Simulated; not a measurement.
# Ba2Y2Ag2Te6, PBEsol: a self-consistent calculation at fixed positions

Program: an electronic-structure code (development build), plane waves with its own PAW datasets. The cell is strained, with displaced atoms. It was generated, and needn't be a real material.

## Input

Lengths are in Å, energies in eV and positions fractional. Keys for the starting density, mixing and convergence are left out.

```yaml
crystal:
  lattice:
    - [4.562171, -0.047471, -0.057419]
    - [2.359842, -7.685588, -0.069993]
    - [0.145378, -0.063003, -11.588288]
  atoms:
    - { symbol: Ba, position: [0.801634, 0.489686, 0.756494] }
    - { symbol: Ba, position: [0.182323, 0.539932, 0.235687] }
    - { symbol: "Y", position: [0.894763, 0.017744, 0.001064] }
    - { symbol: "Y", position: [0.921992, 0.028417, 0.490066] }
    - { symbol: Ag, position: [0.427637, 0.061984, 0.766131] }
    - { symbol: Ag, position: [0.539119, 0.955879, 0.245514] }
    - { symbol: Te, position: [0.392731, 0.272561, 0.964998] }
    - { symbol: Te, position: [0.660373, 0.748767, 0.455315] }
    - { symbol: Te, position: [0.666487, 0.733999, 0.057554] }
    - { symbol: Te, position: [0.380136, 0.272808, 0.564726] }
    - { symbol: Te, position: [0.119425, 0.865958, 0.738299] }
    - { symbol: Te, position: [0.99886, 0.138851, 0.237157] }
kpoints:
  mp_grid: { grid: [4, 3, 2], shift: [0.5, 0.0, 0.0] }
magnetization:
  spin_polarized: false
scf:
  occupations: { method: fermi_dirac }
  lower_state_search: "off"
hamiltonian:
  pseudopotentials: { kind: paw }
  xc: pbesol
basis:
  ecutwfc: 420
```

## Result

- Free energy: -75781.6701 eV per cell, -6315.1392 eV per atom (its zero depends on the PAW datasets)
- Energy extrapolated to zero smearing: -75781.6699 eV per cell
- Valence electrons: 176
- k-points at the start of the run: 12
- Spin: not polarised

Electrons near each atom are the smooth valence density's integral over a sphere (radii in Å: Ba 1.40, Y 1.40, Ag 1.40, Te 1.40). The spheres may overlap, only waves up to 11 Å⁻¹ are summed, and the values aren't ionic charges.

| Atom | Electrons |
|---|---|
| Ba 1 | 7.30 |
| Ba 2 | 7.33 |
| Y 3 | 8.95 |
| Y 4 | 8.84 |
| Ag 5 | 18.18 |
| Ag 6 | 18.21 |
| Te 7 | 14.28 |
| Te 8 | 14.17 |
| Te 9 | 14.24 |
| Te 10 | 14.23 |
| Te 11 | 14.25 |
| Te 12 | 14.30 |

Long-wave Fourier components of the smooth valence density, as its integral over the cell times exp(-iG·r), in electrons:

| h k l | d, Å | Re | Im |
|---|---|---|---|
| 0 0 1 | 11.585 | 4.16 | -1.02 |
| 0 1 0 | 7.660 | 49.6 | -3.12 |
| 0 1 1 | 6.421 | 9.63 | -4.57 |
| 0 1 -1 | 6.359 | -9.65 | -0.77 |
| 0 0 2 | 5.793 | -13.5 | -7.40 |
| 0 1 2 | 4.644 | -23.6 | 1.03 |
| 0 1 -2 | 4.597 | -22.7 | -3.53 |
| 1 1 0 | 4.396 | -33.6 | 3.46 |
| 1 0 0 | 4.347 | -22.5 | 1.89 |
| 1 1 1 | 4.147 | -11.5 | 7.11 |
| 1 0 1 | 4.098 | 17.7 | -3.50 |
| 1 1 -1 | 4.073 | 7.36 | -3.92 |
| 1 0 -1 | 4.042 | -22.4 | 5.54 |
| 0 0 3 | 3.862 | -4.87 | -1.87 |

This state isn't known to be the ground state.
